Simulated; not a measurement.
# Ho2Cl2O8, a composed functional: a self-consistent calculation at fixed positions

Program: an electronic-structure code (development build), plane waves with its own PAW datasets. The cell is a known structure type with other elements put in, then strained and with its atoms displaced. It was generated, and needn't be a real material.

## Input

Lengths are in Å, energies in eV and positions fractional. Keys for the starting density, mixing and convergence are left out.

```yaml
crystal:
  lattice:
    - [-3.847685, 3.836401, 3.405265]
    - [3.823806, -3.828235, 3.36876]
    - [3.846772, 3.827321, -3.395962]
  atoms:
    - { symbol: Ho, position: [0.016662, 0.010083, 0.003676] }
    - { symbol: Ho, position: [0.753453, 0.257233, 0.501725] }
    - { symbol: Cl, position: [0.485874, 0.500524, 0.991863] }
    - { symbol: Cl, position: [0.239863, 0.735238, 0.498778] }
    - { symbol: O, position: [0.50784, 0.329699, 0.191524] }
    - { symbol: O, position: [0.092571, 0.401118, 0.322518] }
    - { symbol: O, position: [0.162006, 0.341707, 0.818477] }
    - { symbol: O, position: [0.081754, 0.756884, 0.676449] }
    - { symbol: O, position: [0.242808, 0.930744, 0.319589] }
    - { symbol: O, position: [0.678189, 0.498471, 0.838938] }
    - { symbol: O, position: [0.601672, 0.918588, 0.67242] }
    - { symbol: O, position: [0.673574, 0.849, 0.190458] }
kpoints:
  mp_grid: { grid: [4, 4, 4], shift: [0.0, 0.0, 0.0] }
magnetization:
  spin_polarized: false
scf:
  occupations: { method: fermi_dirac }
  lower_state_search: "off"
hamiltonian:
  pseudopotentials: { kind: paw }
  xc: { exchange: { rpw86: 0.13, rpbe: 0.87 }, correlation: lyp }
total_charge: 1
basis:
  ecutwfc: 420
```

## Result

- Free energy: -29382.5264 eV per cell, -2448.5439 eV per atom (its zero depends on the PAW datasets)
- Energy extrapolated to zero smearing: -29381.8354 eV per cell
- Valence electrons: 103
- k-points at the start of the run: 36
- Spin: not polarised

Electrons near each atom are the smooth valence density's integral over a sphere (radii in Å: Ho 1.40, Cl 1.28, O 0.95). The spheres may overlap, only waves up to 11 Å⁻¹ are summed, and the values aren't ionic charges.

| Atom | Electrons |
|---|---|
| Ho 1 | 18.59 |
| Ho 2 | 18.59 |
| Cl 3 | 6.77 |
| Cl 4 | 6.64 |
| O 5 | 5.47 |
| O 6 | 5.55 |
| O 7 | 5.60 |
| O 8 | 5.55 |
| O 9 | 5.45 |
| O 10 | 5.51 |
| O 11 | 5.47 |
| O 12 | 5.50 |

Long-wave Fourier components of the smooth valence density, as its integral over the cell times exp(-iG·r), in electrons:

| h k l | d, Å | Re | Im |
|---|---|---|---|
| 1 -1 0 | 5.422 | 0.75 | -0.50 |
| 0 0 1 | 5.421 | -0.62 | -0.84 |
| 1 0 -1 | 5.095 | 9.89 | -12.0 |
| 1 0 0 | 5.082 | 10.3 | 7.46 |
| 0 1 -1 | 5.069 | 11.0 | 10.4 |
| 0 1 0 | 5.060 | 8.60 | -10.9 |
| 1 -1 -1 | 3.835 | 46.4 | 0.41 |
| 1 -1 1 | 3.832 | 45.5 | -1.98 |
| 1 1 -1 | 3.387 | 0.70 | -2.23 |
| 2 -1 -1 | 3.069 | 3.26 | 1.63 |
| 1 0 -2 | 3.066 | 4.22 | 4.30 |
| 2 -1 0 | 3.065 | 3.43 | -6.09 |
| 0 1 -2 | 3.060 | 1.92 | -2.03 |
| 1 0 1 | 3.057 | 2.89 | -4.65 |

This state isn't known to be the ground state.
